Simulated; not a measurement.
# Br2Zn, r2SCAN: a self-consistent calculation at fixed positions

Program: an electronic-structure code (development build), plane waves with its own PAW datasets. The cell is a known structure type with other elements put in, at an estimated volume. It was generated, and needn't be a real material.

## Input

Lengths are in Å, energies in eV and positions fractional. Keys for the starting density, mixing and convergence are left out.

```yaml
crystal:
  lattice:
    - [3.858935, 0.0, 0.0]
    - [-1.929468, 3.341938, 0.0]
    - [0.0, 0.0, 6.281766]
  atoms:
    - { symbol: Br, position: [0.3333, 0.6667, 0.23] }
    - { symbol: Br, position: [0.6667, 0.3333, 0.77] }
    - { symbol: Zn, position: [0.0, 0.0, 0.0] }
kpoints:
  mp_grid: { grid: [5, 5, 3], shift: [0.0, 0.0, 0.0] }
magnetization:
  spin_polarized: false
scf:
  occupations: { method: gaussian, width: 0.1106 }
  lower_state_search: "off"
hamiltonian:
  pseudopotentials: { kind: paw }
  xc: r2scan
basis:
  ecutwfc: 500
```

## Result

- Free energy: -8914.2839 eV per cell, -2971.4280 eV per atom (its zero depends on the PAW datasets)
- Energy extrapolated to zero smearing: -8914.2839 eV per cell
- Valence electrons: 26
- k-points at the start of the run: 24
- Spin: not polarised

Electrons near each atom are the smooth valence density's integral over a sphere (radii in Å: Br 1.40, Zn 1.40). The spheres may overlap, only waves up to 11 Å⁻¹ are summed, and the values aren't ionic charges.

| Atom | Electrons |
|---|---|
| Br 1 | 6.13 |
| Br 2 | 6.13 |
| Zn 3 | 10.94 |

Long-wave Fourier components of the smooth valence density, as the integral over the cell of the density times exp(-iG·r), in electrons:

| h k l | d, Å | Re | Im |
|---|---|---|---|
| 0 0 1 | 6.282 | 12.2 | 0.00 |
| 1 0 0 | 3.342 | 5.38 | 0.00 |
| 0 1 0 | 3.342 | 5.38 | 0.00 |
| 1 -1 0 | 3.342 | 5.38 | 0.00 |
| 0 0 2 | 3.141 | 2.64 | 0.00 |
| 0 1 1 | 2.950 | 12.7 | 0.00 |
| 0 1 -1 | 2.950 | 3.15 | 0.00 |
| 1 0 1 | 2.950 | 3.15 | 0.00 |
| 1 0 -1 | 2.950 | 12.7 | 0.00 |
| 1 -1 1 | 2.950 | 12.7 | 0.00 |
| 1 -1 -1 | 2.950 | 3.15 | 0.00 |
| 0 1 2 | 2.289 | 9.15 | 0.00 |
| 0 1 -2 | 2.289 | 7.80 | 0.00 |
| 1 0 2 | 2.289 | 7.80 | 0.00 |

This state isn't known to be the ground state.
